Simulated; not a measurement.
# C5N3H5, r2SCAN: a self-consistent calculation at fixed positions

Program: an electronic-structure code (development build), plane waves with its own PAW datasets. The system is an isolated atom, molecule or cluster in a periodic box.

## Input

Lengths are in Å, energies in eV and positions fractional. Keys for the starting density, mixing and convergence are left out.

```yaml
crystal:
  lattice:
    - [17.528592, 0.0, 0.0]
    - [0.0, 15.352985, 0.0]
    - [0.0, 0.0, 16.515226]
  atoms:
    - { symbol: C, position: [0.384937546, 0.480987087, 0.403045789] }
    - { symbol: C, position: [0.406788001, 0.545811796, 0.462201804] }
    - { symbol: "N", position: [0.455700309, 0.532729209, 0.518985882] }
    - { symbol: C, position: [0.491658871, 0.458377518, 0.525665202] }
    - { symbol: "N", position: [0.476978551, 0.388482745, 0.474196338] }
    - { symbol: "N", position: [0.42033219, 0.402056681, 0.418440453] }
    - { symbol: C, position: [0.547807585, 0.439007314, 0.588446296] }
    - { symbol: C, position: [0.615300126, 0.48247389, 0.586537104] }
    - { symbol: H, position: [0.340265205, 0.491502875, 0.3611437] }
    - { symbol: H, position: [0.371902562, 0.611517255, 0.453763365] }
    - { symbol: H, position: [0.532189922, 0.395522937, 0.6388563] }
    - { symbol: H, position: [0.622298796, 0.525082105, 0.535470959] }
    - { symbol: H, position: [0.659734795, 0.479207692, 0.626897364] }
kpoints:
  mp_grid: { grid: [1, 1, 1], shift: [0.0, 0.0, 0.0] }
magnetization:
  spin_polarized: false
scf:
  occupations: { method: fermi_dirac, width: 0.0169 }
  lower_state_search: "off"
hamiltonian:
  pseudopotentials: { kind: paw }
  xc: r2scan
basis:
  ecutwfc: 500
```

## Result

- Free energy: -2488.5458 eV per cell, -191.4266 eV per atom (its zero depends on the PAW datasets)
- Energy extrapolated to zero smearing: -2488.5458 eV per cell
- Valence electrons: 40
- k-points at the start of the run: 1
- Spin: not polarised

Electrons near each atom are the smooth valence density's integral over a sphere (radii in Å: C 1.06, N 1.02, H 0.66). The spheres may overlap, only waves up to 11 Å⁻¹ are summed, and the values aren't ionic charges.

| Atom | Electrons |
|---|---|
| C 1 | 4.67 |
| C 2 | 4.78 |
| N 3 | 5.63 |
| C 4 | 5.04 |
| N 5 | 5.32 |
| N 6 | 5.32 |
| C 7 | 4.63 |
| C 8 | 4.60 |
| H 9 | 0.90 |
| H 10 | 0.77 |
| H 11 | 0.85 |
| H 12 | 0.90 |
| H 13 | 0.95 |

Long-wave Fourier components of the smooth valence density, as its integral over the cell times exp(-iG·r), in electrons:

| h k l | d, Å | Re | Im |
|---|---|---|---|
| 1 0 0 | 17.529 | -34.3 | -5.44 |
| 0 0 1 | 16.515 | -35.5 | -0.44 |
| 0 1 0 | 15.353 | -35.9 | -7.41 |
| 1 0 1 | 12.020 | 24.2 | 5.10 |
| 1 0 -1 | 12.020 | 37.3 | 5.04 |
| 1 1 0 | 11.549 | 30.5 | 11.5 |
| 1 -1 0 | 11.549 | 30.7 | -2.37 |
| 0 1 1 | 11.245 | 31.4 | 6.31 |
| 0 1 -1 | 11.245 | 32.2 | 6.32 |
| 1 1 1 | 9.465 | -20.9 | -8.70 |
| 1 1 -1 | 9.465 | -33.7 | -11.8 |
| 1 -1 1 | 9.465 | -21.7 | 0.81 |
| 1 -1 -1 | 9.465 | -33.1 | 2.63 |
| 2 0 0 | 8.764 | 20.6 | 9.17 |

This state isn't known to be the ground state.
